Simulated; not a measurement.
# Ge2GaLi4, PBE: a self-consistent calculation at fixed positions

Program: an electronic-structure code (development build), plane waves with its own PAW datasets. The cell is a known structure type with other elements put in, at an estimated volume. It was generated, and needn't be a real material.

## Input

Lengths are in Å, energies in eV and positions fractional. Keys for the starting density, mixing and convergence are left out.

```yaml
crystal:
  lattice:
    - [4.679221, 0.0, 0.0]
    - [-2.339611, 4.052332, 0.0]
    - [-2.339611, 1.350777, 6.406294]
  atoms:
    - { symbol: Ge, position: [0.40695, 0.59305, 0.22085] }
    - { symbol: Ge, position: [0.26645, 0.73355, 0.79935] }
    - { symbol: Ga, position: [0.1244, 0.8756, 0.3732] }
    - { symbol: Li, position: [0.836, 0.164, 0.508] }
    - { symbol: Li, position: [0.7006, 0.2994, 0.1018] }
    - { symbol: Li, position: [0.9967, 0.0033, 0.9901] }
    - { symbol: Li, position: [0.541, 0.459, 0.623] }
kpoints:
  mp_grid: { grid: [5, 5, 3], shift: [0.0, 0.0, 0.5] }
magnetization:
  spin_polarized: false
scf:
  occupations: { method: gaussian, width: 0.2982 }
  lower_state_search: "off"
hamiltonian:
  pseudopotentials: { kind: paw }
  xc: pbe
basis:
  ecutwfc: 420
```

## Result

- Free energy: -13193.2362 eV per cell, -1884.7480 eV per atom (its zero depends on the PAW datasets)
- Energy extrapolated to zero smearing: -13193.1643 eV per cell
- Valence electrons: 53
- k-points at the start of the run: 24
- Spin: not polarised

Electrons near each atom are the smooth valence density's integral over a sphere (radii in Å: Ge 1.40, Ga 1.40, Li 1.40). The spheres may overlap, only waves up to 11 Å⁻¹ are summed, and the values aren't ionic charges.

| Atom | Electrons |
|---|---|
| Ge 1 | 12.78 |
| Ge 2 | 12.72 |
| Ga 3 | 11.90 |
| Li 4 | 2.56 |
| Li 5 | 2.60 |
| Li 6 | 2.69 |
| Li 7 | 2.67 |

Long-wave Fourier components of the smooth valence density, as its integral over the cell times exp(-iG·r), in electrons:

| h k l | d, Å | Re | Im |
|---|---|---|---|
| 0 0 1 | 6.406 | -1.84 | -8.23 |
| 1 0 0 | 3.965 | -2.53 | -20.0 |
| 1 -1 -1 | 3.965 | -2.53 | 20.0 |
| 0 1 0 | 3.965 | -2.53 | 20.0 |
| 0 1 1 | 3.734 | -5.03 | 1.74 |
| 1 0 -1 | 3.734 | -5.03 | -1.74 |
| 1 -1 0 | 3.734 | -5.04 | 1.74 |
| 0 0 2 | 3.203 | -13.5 | 8.00 |
| 1 0 1 | 3.098 | -4.63 | 1.75 |
| 1 -1 -2 | 3.098 | -4.63 | -1.75 |
| 0 1 -1 | 3.098 | -4.63 | -1.75 |
| 0 1 2 | 2.789 | -1.56 | -3.67 |
| 1 0 -2 | 2.789 | -1.56 | 3.67 |
| 1 -1 1 | 2.789 | -1.56 | -3.68 |

This state isn't known to be the ground state.
